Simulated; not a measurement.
# La3Mg3Au3, PBE: a self-consistent calculation at fixed positions

Program: an electronic-structure code (development build), plane waves with its own PAW datasets. The cell matches entry 7704961 of the Crystallography Open Database, at 0.978 times its volume per atom.

## Input

Lengths are in Å, energies in eV and positions fractional. Keys for the starting density, mixing and convergence are left out.

```yaml
crystal:
  lattice:
    - [7.740971, 0.0, 0.0]
    - [-3.870485, 6.703878, 0.0]
    - [0.0, 0.0, 4.223801]
  atoms:
    - { symbol: La, position: [0.58449, 0.0, 0.0] }
    - { symbol: La, position: [0.41551, 0.41551, 0.0] }
    - { symbol: La, position: [0.0, 0.58449, 0.0] }
    - { symbol: Mg, position: [0.239, 0.0, 0.5] }
    - { symbol: Mg, position: [0.761, 0.761, 0.5] }
    - { symbol: Mg, position: [0.0, 0.239, 0.5] }
    - { symbol: Au, position: [0.3333, 0.6667, 0.5] }
    - { symbol: Au, position: [0.6667, 0.3333, 0.5] }
    - { symbol: Au, position: [0.0, 0.0, 0.0] }
kpoints:
  mp_grid: { grid: [3, 3, 4], shift: [0.0, 0.0, 0.0] }
magnetization:
  spin_polarized: false
scf:
  occupations: { method: fermi_dirac }
  lower_state_search: "off"
hamiltonian:
  pseudopotentials: { kind: paw }
  xc: pbe
basis:
  ecutwfc: 420
```

## Result

- Free energy: -63975.7937 eV per cell, -7108.4215 eV per atom (its zero depends on the PAW datasets)
- Energy extrapolated to zero smearing: -63975.6795 eV per cell
- Valence electrons: 120
- k-points at the start of the run: 12
- Spin: not polarised

Electrons near each atom are the smooth valence density's integral over a sphere (radii in Å: La 1.40, Mg 1.40, Au 1.40). The spheres may overlap, only waves up to 11 Å⁻¹ are summed, and the values aren't ionic charges.

| Atom | Electrons |
|---|---|
| La 1 | 8.22 |
| La 2 | 8.22 |
| La 3 | 8.22 |
| Mg 4 | 9.01 |
| Mg 5 | 9.01 |
| Mg 6 | 9.01 |
| Au 7 | 17.91 |
| Au 8 | 17.91 |
| Au 9 | 17.92 |

Long-wave Fourier components of the smooth valence density, as its integral over the cell times exp(-iG·r), in electrons:

| h k l | d, Å | Re | Im |
|---|---|---|---|
| 0 1 0 | 6.704 | 4.10 | 0.00 |
| 1 0 0 | 6.704 | 4.10 | 0.00 |
| 1 -1 0 | 6.704 | 4.08 | 0.00 |
| 0 0 1 | 4.224 | -20.3 | 0.00 |
| 1 1 0 | 3.870 | 28.4 | -3.89 |
| 2 -1 0 | 3.870 | 28.4 | 3.89 |
| 1 -2 0 | 3.870 | 28.4 | -3.89 |
| 0 1 1 | 3.574 | 14.4 | 0.00 |
| 0 1 -1 | 3.574 | 14.4 | 0.00 |
| 1 0 1 | 3.574 | 14.4 | 0.00 |
| 1 0 -1 | 3.574 | 14.4 | 0.00 |
| 1 -1 1 | 3.574 | 14.4 | 0.00 |
| 1 -1 -1 | 3.574 | 14.4 | 0.00 |
| 0 2 0 | 3.352 | 2.06 | 0.00 |

This state isn't known to be the ground state.
